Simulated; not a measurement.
# Ge4Mg2Rb4, PBE: a self-consistent calculation at fixed positions

Program: an electronic-structure code (development build), plane waves with its own PAW datasets. The cell is a known structure type with other elements put in, at an estimated volume. It was generated, and needn't be a real material.

## Input

Lengths are in Å, energies in eV and positions fractional. Keys for the starting density, mixing and convergence are left out.

```yaml
crystal:
  lattice:
    - [7.873532, 0.0, 0.0]
    - [0.0, 7.873532, 0.0]
    - [0.0, 0.0, 4.624768]
  atoms:
    - { symbol: Ge, position: [0.12245, 0.62245, 0.5] }
    - { symbol: Ge, position: [0.37755, 0.12245, 0.5] }
    - { symbol: Ge, position: [0.87755, 0.37755, 0.5] }
    - { symbol: Ge, position: [0.62245, 0.87755, 0.5] }
    - { symbol: Mg, position: [0.0, 0.0, 0.5] }
    - { symbol: Mg, position: [0.5, 0.5, 0.5] }
    - { symbol: Rb, position: [0.17746, 0.32254, 0.0] }
    - { symbol: Rb, position: [0.67746, 0.17746, 0.0] }
    - { symbol: Rb, position: [0.82254, 0.67746, 0.0] }
    - { symbol: Rb, position: [0.32254, 0.82254, 0.0] }
kpoints:
  mp_grid: { grid: [3, 3, 4], shift: [0.5, 0.5, 0.5] }
magnetization:
  spin_polarized: false
scf:
  occupations: { method: fermi_dirac }
  lower_state_search: "off"
hamiltonian:
  pseudopotentials: { kind: paw }
  xc: pbe
basis:
  ecutwfc: 420
```

## Result

- Free energy: -34093.7724 eV per cell, -3409.3772 eV per atom (its zero depends on the PAW datasets)
- Energy extrapolated to zero smearing: -34093.6830 eV per cell
- Valence electrons: 112
- k-points at the start of the run: 6
- Spin: not polarised

Electrons near each atom are the smooth valence density's integral over a sphere (radii in Å: Ge 1.40, Mg 1.40, Rb 1.40). The spheres may overlap, only waves up to 11 Å⁻¹ are summed, and the values aren't ionic charges.

| Atom | Electrons |
|---|---|
| Ge 1 | 12.75 |
| Ge 2 | 12.75 |
| Ge 3 | 12.75 |
| Ge 4 | 12.75 |
| Mg 5 | 8.76 |
| Mg 6 | 8.76 |
| Rb 7 | 7.57 |
| Rb 8 | 7.57 |
| Rb 9 | 7.57 |
| Rb 10 | 7.57 |

Long-wave Fourier components of the smooth valence density, as its integral over the cell times exp(-iG·r), in electrons:

| h k l | d, Å | Re | Im |
|---|---|---|---|
| 1 1 0 | 5.567 | -13.7 | 0.00 |
| 1 -1 0 | 5.567 | -13.7 | 0.00 |
| 0 0 1 | 4.625 | -39.1 | 0.00 |
| 0 2 0 | 3.937 | 3.42 | 0.00 |
| 2 0 0 | 3.937 | 3.42 | 0.00 |
| 1 1 1 | 3.558 | 2.57 | 0.00 |
| 1 1 -1 | 3.558 | 2.57 | 0.00 |
| 1 -1 1 | 3.558 | 2.57 | 0.00 |
| 1 -1 -1 | 3.558 | 2.57 | 0.00 |
| 1 2 0 | 3.521 | -15.1 | 0.00 |
| 1 -2 0 | 3.521 | 15.1 | 0.00 |
| 2 1 0 | 3.521 | 15.1 | 0.00 |
| 2 -1 0 | 3.521 | -15.1 | 0.00 |
| 0 2 1 | 2.998 | -25.6 | 0.00 |

This state isn't known to be the ground state.
